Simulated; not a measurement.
# Sb6Nd3Ni6, a composed functional: a self-consistent calculation at fixed positions

Program: an electronic-structure code (development build), plane waves with its own PAW datasets. The cell is a slab in vacuum. It was generated, and needn't be a real material.

## Input

Lengths are in Å, energies in eV and positions fractional. Keys for the starting density, mixing and convergence are left out.

```yaml
crystal:
  lattice:
    - [5.759304, 0.0, 0.0]
    - [1.578763, 3.978199, 0.0]
    - [0.0, 0.0, 18.832876]
  atoms:
    - { symbol: Sb, position: [0.030335, 0.496551, 0.154699] }
    - { symbol: Sb, position: [0.641206, 0.668658, 0.351168] }
    - { symbol: Sb, position: [0.355857, 0.87889, 0.561584] }
    - { symbol: Sb, position: [0.617838, 0.695926, 0.109449] }
    - { symbol: Sb, position: [0.298588, 0.846148, 0.297802] }
    - { symbol: Sb, position: [0.926159, 0.133681, 0.518181] }
    - { symbol: Nd, position: [0.927635, 0.049021, 0.038926] }
    - { symbol: Nd, position: [0.600841, 0.186731, 0.236384] }
    - { symbol: Nd, position: [0.322758, 0.438769, 0.427481] }
    - { symbol: Ni, position: [0.213036, 0.908034, 0.189181] }
    - { symbol: Ni, position: [0.921487, 0.993382, 0.388253] }
    - { symbol: Ni, position: [0.567709, 0.270429, 0.577692] }
    - { symbol: Ni, position: [0.390564, 0.269091, 0.072602] }
    - { symbol: Ni, position: [0.952129, 0.540256, 0.287312] }
    - { symbol: Ni, position: [0.705999, 0.618929, 0.480098] }
kpoints:
  mp_grid: { grid: [4, 5, 1], shift: [0.0, 0.0, 0.0] }
magnetization:
  spin_polarized: false
scf:
  occupations: { method: fermi_dirac }
  lower_state_search: standard
hamiltonian:
  pseudopotentials: { kind: paw }
  xc: { exchange: r2scan, correlation: pbesol }
basis:
  ecutwfc: 500
```

## Result

- Free energy: -96200.6775 eV per cell, -6413.3785 eV per atom (its zero depends on the PAW datasets)
- Energy extrapolated to zero smearing: -96200.1027 eV per cell
- Valence electrons: 240
- k-points at the start of the run: 11
- Spin: not polarised

Electrons near each atom are the smooth valence density's integral over a sphere (radii in Å: Sb 1.40, Nd 1.40, Ni 1.38). The spheres may overlap, only waves up to 11 Å⁻¹ are summed, and the values aren't ionic charges.

| Atom | Electrons |
|---|---|
| Sb 1 | 13.73 |
| Sb 2 | 14.40 |
| Sb 3 | 13.51 |
| Sb 4 | 13.64 |
| Sb 5 | 14.25 |
| Sb 6 | 13.80 |
| Nd 7 | 11.63 |
| Nd 8 | 11.73 |
| Nd 9 | 11.69 |
| Ni 10 | 18.36 |
| Ni 11 | 17.74 |
| Ni 12 | 17.90 |
| Ni 13 | 17.70 |
| Ni 14 | 18.21 |
| Ni 15 | 18.21 |

Long-wave Fourier components of the smooth valence density, as its integral over the cell times exp(-iG·r), in electrons:

| h k l | d, Å | Re | Im |
|---|---|---|---|
| 0 0 1 | 18.833 | -48.2 | -110 |
| 0 0 2 | 9.416 | 24.1 | -27.7 |
| 0 0 3 | 6.278 | -20.4 | -2.93 |
| 1 0 0 | 5.353 | -7.32 | 9.67 |
| 1 0 1 | 5.149 | 2.22 | -40.7 |
| 1 0 -1 | 5.149 | 11.6 | -7.36 |
| 0 0 4 | 4.708 | -2.68 | -41.0 |
| 1 0 2 | 4.654 | -35.3 | 44.4 |
| 1 0 -2 | 4.654 | 1.79 | -3.32 |
| 1 0 3 | 4.073 | 12.2 | -2.18 |
| 1 0 -3 | 4.073 | -7.56 | 10.5 |
| 0 1 0 | 3.978 | 3.21 | 6.72 |
| 1 1 0 | 3.970 | 11.9 | -14.2 |
| 0 1 1 | 3.892 | 25.1 | -3.20 |

This state isn't known to be the ground state.
